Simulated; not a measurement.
# Sb3Ti2Cu, r2SCAN: a self-consistent calculation at fixed positions

Program: an electronic-structure code (development build), plane waves with its own PAW datasets. The cell is strained, with displaced atoms. It was generated, and needn't be a real material.

## Input

Lengths are in Å, energies in eV and positions fractional. Keys for the starting density, mixing and convergence are left out.

```yaml
crystal:
  lattice:
    - [3.961545, -0.040427, -0.011399]
    - [-0.040427, 4.023364, 0.048115]
    - [-0.025114, 0.106001, 8.913637]
  atoms:
    - { symbol: Sb, position: [0.009209, 0.485517, 0.395111] }
    - { symbol: Sb, position: [0.493644, 0.980938, 0.6151] }
    - { symbol: Ti, position: [0.999121, 0.522396, 0.733104] }
    - { symbol: Ti, position: [0.524905, 0.999095, 0.288377] }
    - { symbol: Sb, position: [0.500436, 0.471288, 0.002443] }
    - { symbol: Cu, position: [0.989722, 0.004055, 0.00597] }
kpoints:
  mp_grid: { grid: [5, 5, 2], shift: [0.0, 0.0, 0.5] }
magnetization:
  spin_polarized: false
scf:
  occupations: { method: gaussian, width: 0.0369 }
  lower_state_search: "off"
hamiltonian:
  pseudopotentials: { kind: paw }
  xc: r2scan
basis:
  ecutwfc: 500
```

## Result

- Free energy: -31138.1102 eV per cell, -5189.6850 eV per atom (its zero depends on the PAW datasets)
- Energy extrapolated to zero smearing: -31138.1097 eV per cell
- Valence electrons: 88
- k-points at the start of the run: 25
- Spin: not polarised

Electrons near each atom are the smooth valence density's integral over a sphere (radii in Å: Sb 1.40, Ti 1.40, Cu 1.40). The spheres may overlap, only waves up to 11 Å⁻¹ are summed, and the values aren't ionic charges.

| Atom | Electrons |
|---|---|
| Sb 1 | 13.10 |
| Sb 2 | 13.11 |
| Ti 3 | 10.54 |
| Ti 4 | 10.53 |
| Sb 5 | 13.07 |
| Cu 6 | 18.29 |

Long-wave Fourier components of the smooth valence density, as its integral over the cell times exp(-iG·r), in electrons:

| h k l | d, Å | Re | Im |
|---|---|---|---|
| 0 0 1 | 8.912 | 6.92 | 0.06 |
| 0 0 2 | 4.456 | 15.2 | 0.46 |
| 0 1 0 | 4.022 | 5.50 | -0.78 |
| 1 0 0 | 3.961 | 5.37 | 1.43 |
| 0 1 1 | 3.699 | 2.34 | -6.17 |
| 0 1 -1 | 3.634 | 7.50 | 0.97 |
| 1 0 -1 | 3.627 | 4.95 | -1.09 |
| 1 0 1 | 3.612 | 7.26 | 4.09 |
| 0 1 2 | 3.022 | 7.31 | -16.4 |
| 0 0 3 | 2.970 | 38.8 | -4.31 |
| 1 0 -2 | 2.968 | 6.35 | -11.8 |
| 1 0 2 | 2.953 | 5.74 | 11.3 |
| 0 1 -2 | 2.951 | 3.41 | 9.99 |
| 1 -1 0 | 2.851 | -8.01 | 1.77 |

This state isn't known to be the ground state.
